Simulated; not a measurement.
# Ba2O4Pb2Sb2, PBEsol: a self-consistent calculation at fixed positions

Program: an electronic-structure code (development build), plane waves with its own PAW datasets. The cell is a slab in vacuum. It was generated, and needn't be a real material.

## Input

Lengths are in Å, energies in eV and positions fractional. Keys for the starting density, mixing and convergence are left out.

```yaml
crystal:
  lattice:
    - [5.800339, 0.0, 0.0]
    - [-2.812669, 6.200171, 0.0]
    - [0.0, 0.0, 12.534053]
  atoms:
    - { symbol: Ba, position: [0.134691, 0.244094, 0.390496] }
    - { symbol: Ba, position: [0.852199, 0.718397, 0.176986] }
    - { symbol: O, position: [0.262112, 0.018588, 0.064566] }
    - { symbol: O, position: [0.692223, 0.951003, 0.272557] }
    - { symbol: O, position: [0.705277, 0.00859, 0.042025] }
    - { symbol: O, position: [0.237242, 0.995065, 0.277362] }
    - { symbol: Pb, position: [0.716704, 0.468135, 0.384722] }
    - { symbol: Pb, position: [0.208867, 0.465959, 0.169242] }
    - { symbol: Sb, position: [0.386539, 0.835642, 0.384168] }
    - { symbol: Sb, position: [0.575602, 0.137911, 0.166648] }
kpoints:
  mp_grid: { grid: [4, 3, 1], shift: [0.5, 0.0, 0.0] }
magnetization:
  spin_polarized: false
scf:
  occupations: { method: cold, width: 0.0294 }
  lower_state_search: "off"
hamiltonian:
  pseudopotentials: { kind: paw }
  xc: pbesol
basis:
  ecutwfc: 420
```

## Result

- Free energy: -50290.0152 eV per cell, -5029.0015 eV per atom (its zero depends on the PAW datasets)
- Energy extrapolated to zero smearing: -50290.0152 eV per cell
- Valence electrons: 102
- k-points at the start of the run: 6
- Spin: not polarised

Electrons near each atom are the smooth valence density's integral over a sphere (radii in Å: Ba 1.40, O 0.95, Pb 1.40, Sb 1.40). The spheres may overlap, only waves up to 11 Å⁻¹ are summed, and the values aren't ionic charges.

| Atom | Electrons |
|---|---|
| Ba 1 | 7.47 |
| Ba 2 | 7.46 |
| O 3 | 5.42 |
| O 4 | 5.64 |
| O 5 | 5.41 |
| O 6 | 5.63 |
| Pb 7 | 12.08 |
| Pb 8 | 11.95 |
| Sb 9 | 13.05 |
| Sb 10 | 13.18 |

Long-wave Fourier components of the smooth valence density, as its integral over the cell times exp(-iG·r), in electrons:

| h k l | d, Å | Re | Im |
|---|---|---|---|
| 0 0 1 | 12.534 | -0.57 | -72.3 |
| 0 0 2 | 6.267 | -14.8 | 1.73 |
| 0 1 0 | 6.200 | 13.3 | -2.76 |
| 0 1 1 | 5.557 | 9.08 | -12.4 |
| 0 1 -1 | 5.557 | 12.0 | 2.29 |
| 1 0 0 | 5.282 | -14.6 | -2.38 |
| 1 -1 0 | 5.225 | -15.2 | -2.01 |
| 1 0 1 | 4.868 | -0.72 | 11.7 |
| 1 0 -1 | 4.868 | 3.45 | -8.31 |
| 1 -1 1 | 4.823 | -2.37 | 13.9 |
| 1 -1 -1 | 4.823 | 1.04 | -7.41 |
| 0 1 2 | 4.408 | -7.15 | -4.99 |
| 0 1 -2 | 4.408 | 8.28 | 3.74 |
| 0 0 3 | 4.178 | -1.18 | -19.6 |

This state isn't known to be the ground state.
